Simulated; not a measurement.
# Ba2BiSbO6, a composed functional: a self-consistent calculation at fixed positions

Program: an electronic-structure code (development build), plane waves with its own PAW datasets. The cell is strained, with displaced atoms. It was generated, and needn't be a real material.

## Input

Lengths are in Å, energies in eV and positions fractional. Keys for the starting density, mixing and convergence are left out.

```yaml
crystal:
  lattice:
    - [-4.404037, 4.117355, -0.060434]
    - [4.388287, -0.076185, 4.182123]
    - [4.368875, 4.082192, -0.056773]
  atoms:
    - { symbol: Ba, position: [0.254347, 0.47897, 0.245488] }
    - { symbol: Ba, position: [0.764708, 0.469232, 0.774419] }
    - { symbol: Bi, position: [0.009262, 0.011212, 0.990777] }
    - { symbol: Sb, position: [0.486338, 0.010941, 0.483901] }
    - { symbol: O, position: [0.724531, 0.995435, 0.269724] }
    - { symbol: O, position: [0.246086, 0.968015, 0.293939] }
    - { symbol: O, position: [0.279531, 0.995881, 0.735577] }
    - { symbol: O, position: [0.707043, 0.974562, 0.742027] }
    - { symbol: O, position: [0.28319, 0.539002, 0.739537] }
    - { symbol: O, position: [0.741369, 0.467123, 0.265361] }
kpoints:
  mp_grid: { grid: [2, 3, 2], shift: [0, 0, 0] }
magnetization:
  spin_polarized: false
scf:
  occupations: { method: fermi_dirac }
hamiltonian:
  pseudopotentials: { kind: paw }
  xc: { preset: r2scan0, exx: 0.339 }
basis:
  ecutwfc: 500
```

## Result

The hybrid ran on the mesh above. Its free energy and density were then corrected to a 4×4×4 mesh, by adding the change that an r2SCAN run showed between the two meshes.

- Free energy: -34249.2786 eV per cell, -3424.9279 eV per atom (its zero depends on the PAW datasets)
- Valence electrons: 86
- k-points at the start of the run: 8
- Spin: not polarised

Electrons near each atom are the smooth valence density's integral over a sphere (radii in Å: Ba 1.40, Bi 1.40, Sb 1.40, O 0.95). The spheres may overlap, only waves up to 11 Å⁻¹ are summed, and the values aren't ionic charges.

| Atom | Electrons |
|---|---|
| Ba 1 | 7.33 |
| Ba 2 | 7.34 |
| Bi 3 | 12.73 |
| Sb 4 | 14.45 |
| O 5 | 5.74 |
| O 6 | 5.94 |
| O 7 | 5.79 |
| O 8 | 5.79 |
| O 9 | 5.80 |
| O 10 | 5.82 |

Long-wave Fourier components of the smooth valence density, as the integral over the cell of the density times exp(-iG·r), in electrons:

| h k l | d, Å | Re | Im |
|---|---|---|---|
| 1 -1 0 | 4.932 | -5.58 | -1.18 |
| 0 0 1 | 4.902 | -3.10 | -0.29 |
| 1 0 0 | 4.833 | -4.68 | -1.64 |
| 0 1 1 | 4.810 | -5.48 | -0.62 |
| 1 -1 -1 | 4.386 | 21.5 | 2.59 |
| 0 1 0 | 4.179 | 21.0 | -0.81 |
| 1 0 1 | 4.098 | 21.1 | 1.62 |
| 1 -2 -1 | 3.027 | 14.4 | -1.19 |
| 1 0 -1 | 3.025 | 14.5 | 1.87 |
| 2 -1 0 | 3.007 | 14.4 | -1.99 |
| 0 1 2 | 2.982 | 14.4 | 1.77 |
| 1 -1 1 | 2.968 | 13.9 | 2.31 |
| 1 1 1 | 2.886 | 14.1 | -0.19 |
| 2 -2 -1 | 2.630 | 1.02 | -2.14 |

This state isn't known to be the ground state.
